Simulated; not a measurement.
# WSr2O6Co, r2SCAN: a self-consistent calculation at fixed positions

Program: an electronic-structure code (development build), plane waves with its own PAW datasets. The cell is strained, with displaced atoms. It was generated, and needn't be a real material.

## Input

Lengths are in Å, energies in eV and positions fractional. Keys for the starting density, mixing and convergence are left out.

```yaml
crystal:
  lattice:
    - [-0.021782, 3.951638, 3.923812]
    - [3.883659, 0.014427, 3.887603]
    - [3.954287, 3.986058, -0.056201]
  atoms:
    - { symbol: W, position: [0.999756, 0.009033, 0.998549], spin: 1.0 }
    - { symbol: Sr, position: [0.268553, 0.246913, 0.233969] }
    - { symbol: Sr, position: [0.753186, 0.731046, 0.772762] }
    - { symbol: O, position: [0.741341, 0.254273, 0.253913] }
    - { symbol: O, position: [0.258479, 0.752405, 0.267862] }
    - { symbol: O, position: [0.23479, 0.759696, 0.757444] }
    - { symbol: O, position: [0.761265, 0.237021, 0.75255] }
    - { symbol: O, position: [0.244714, 0.251184, 0.725398] }
    - { symbol: O, position: [0.735994, 0.732649, 0.263091] }
    - { symbol: Co, position: [0.489439, 0.513606, 0.509814], spin: -3.0 }
kpoints:
  mp_grid: { grid: [4, 4, 4], shift: [0.5, 0.0, 0.0] }
magnetization:
  spin_polarized: true
scf:
  occupations: { method: fermi_dirac }
hamiltonian:
  pseudopotentials: { kind: paw }
  xc: r2scan
basis:
  ecutwfc: 500
```

## Result

- Free energy: -26059.7686 eV per cell, -2605.9769 eV per atom (its zero depends on the PAW datasets)
- Energy extrapolated to zero smearing: -26059.7478 eV per cell
- Valence electrons: 87
- k-points at the start of the run: 32
- Spin: collinear
- Total spin moment of the cell: about -3.0 μB

Electrons near each atom are the smooth valence density's integral over a sphere (radii in Å: W 1.40, Sr 1.40, O 0.95, Co 1.39). The spheres may overlap, only waves up to 11 Å⁻¹ are summed, and the values aren't ionic charges. The spin moments are the program's own, from other spheres that don't overlap.

| Atom | Electrons | Spin moment, μB |
|---|---|---|
| W 1 | 13.04 | 0.05 |
| Sr 2 | 8.03 | 0.00 |
| Sr 3 | 8.02 | 0.00 |
| O 4 | 5.76 | -0.05 |
| O 5 | 5.75 | -0.07 |
| O 6 | 5.80 | -0.07 |
| O 7 | 5.78 | -0.05 |
| O 8 | 5.78 | -0.05 |
| O 9 | 5.75 | -0.10 |
| Co 10 | 17.43 | -2.52 |

Long-wave Fourier components of the smooth valence density, as the integral over the cell of the density times exp(-iG·r), in electrons:

| h k l | d, Å | Re | Im |
|---|---|---|---|
| 0 0 1 | 4.614 | -4.47 | 0.86 |
| 1 0 0 | 4.561 | -5.10 | -0.88 |
| 1 1 1 | 4.526 | -5.31 | 0.87 |
| 0 1 0 | 4.504 | -5.09 | 0.66 |
| 1 0 1 | 3.961 | 21.3 | 3.97 |
| 1 1 0 | 3.933 | 21.3 | -1.91 |
| 0 1 1 | 3.929 | 21.0 | -1.66 |
| 1 0 -1 | 2.813 | 18.4 | -0.07 |
| 1 1 2 | 2.807 | 18.1 | 0.97 |
| 0 1 -1 | 2.798 | 18.4 | -1.02 |
| 2 1 1 | 2.784 | 18.5 | -1.07 |
| 1 -1 0 | 2.772 | 18.1 | 0.93 |
| 1 2 1 | 2.748 | 17.9 | -4.03 |
| 1 0 2 | 2.402 | -7.77 | 0.61 |

This state isn't known to be the ground state.
